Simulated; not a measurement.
# Si2Cr6, PBE: a self-consistent calculation at fixed positions

Program: an electronic-structure code (development build), plane waves with its own PAW datasets. The cell is a crystal's, with a point defect. It was generated, and needn't be a real material.

## Input

Lengths are in Å, energies in eV and positions fractional. Keys for the starting density, mixing and convergence are left out.

```yaml
crystal:
  lattice:
    - [4.621138, -0.034499, 0.035264]
    - [-0.034499, 4.709966, 0.023079]
    - [0.035264, 0.023079, 4.689576]
  atoms:
    - { symbol: Si, position: [0.995831, 0.992665, 0.016826] }
    - { symbol: Cr, position: [0.503728, 0.499628, 0.486547] }
    - { symbol: Cr, position: [0.987139, 0.486597, 0.260073] }
    - { symbol: Cr, position: [0.008866, 0.531185, 0.774533] }
    - { symbol: Cr, position: [0.2546, 0.962515, 0.515255] }
    - { symbol: Si, position: [0.724111, 0.990731, 0.476576] }
    - { symbol: Cr, position: [0.470945, 0.724742, 0.015734] }
    - { symbol: Cr, position: [0.481982, 0.240534, 0.970066] }
kpoints:
  mp_grid: { grid: [4, 4, 4], shift: [0.0, 0.5, 0.0] }
magnetization:
  spin_polarized: false
scf:
  occupations: { method: fermi_dirac }
  lower_state_search: "off"
hamiltonian:
  pseudopotentials: { kind: paw }
  xc: pbe
basis:
  ecutwfc: 420
```

## Result

- Free energy: -21538.0933 eV per cell, -2692.2617 eV per atom (its zero depends on the PAW datasets)
- Energy extrapolated to zero smearing: -21537.9638 eV per cell
- Valence electrons: 92
- k-points at the start of the run: 32
- Spin: not polarised

Electrons near each atom are the smooth valence density's integral over a sphere (radii in Å: Si 1.40, Cr 1.40). The spheres may overlap, only waves up to 11 Å⁻¹ are summed, and the values aren't ionic charges.

| Atom | Electrons |
|---|---|
| Si 1 | 3.74 |
| Cr 2 | 13.81 |
| Cr 3 | 13.75 |
| Cr 4 | 13.75 |
| Cr 5 | 13.83 |
| Si 6 | 3.79 |
| Cr 7 | 13.80 |
| Cr 8 | 13.69 |

Long-wave Fourier components of the smooth valence density, as its integral over the cell times exp(-iG·r), in electrons:

| h k l | d, Å | Re | Im |
|---|---|---|---|
| 0 1 0 | 4.709 | -19.9 | 4.16 |
| 0 0 1 | 4.689 | 0.87 | 0.45 |
| 1 0 0 | 4.620 | -9.86 | -12.2 |
| 0 1 1 | 3.340 | -1.80 | -0.02 |
| 1 -1 0 | 3.323 | -11.0 | -9.97 |
| 1 0 1 | 3.317 | -4.14 | 5.09 |
| 0 1 -1 | 3.306 | -1.50 | -3.92 |
| 1 1 0 | 3.274 | -4.76 | -7.26 |
| 1 0 -1 | 3.266 | -9.29 | 5.61 |
| 1 -1 1 | 2.716 | -1.39 | 7.00 |
| 1 1 1 | 2.707 | -13.9 | 7.75 |
| 1 -1 -1 | 2.706 | -10.7 | 8.49 |
| 1 1 -1 | 2.662 | -3.72 | 9.56 |
| 0 2 0 | 2.355 | 15.2 | -1.37 |

This state isn't known to be the ground state.
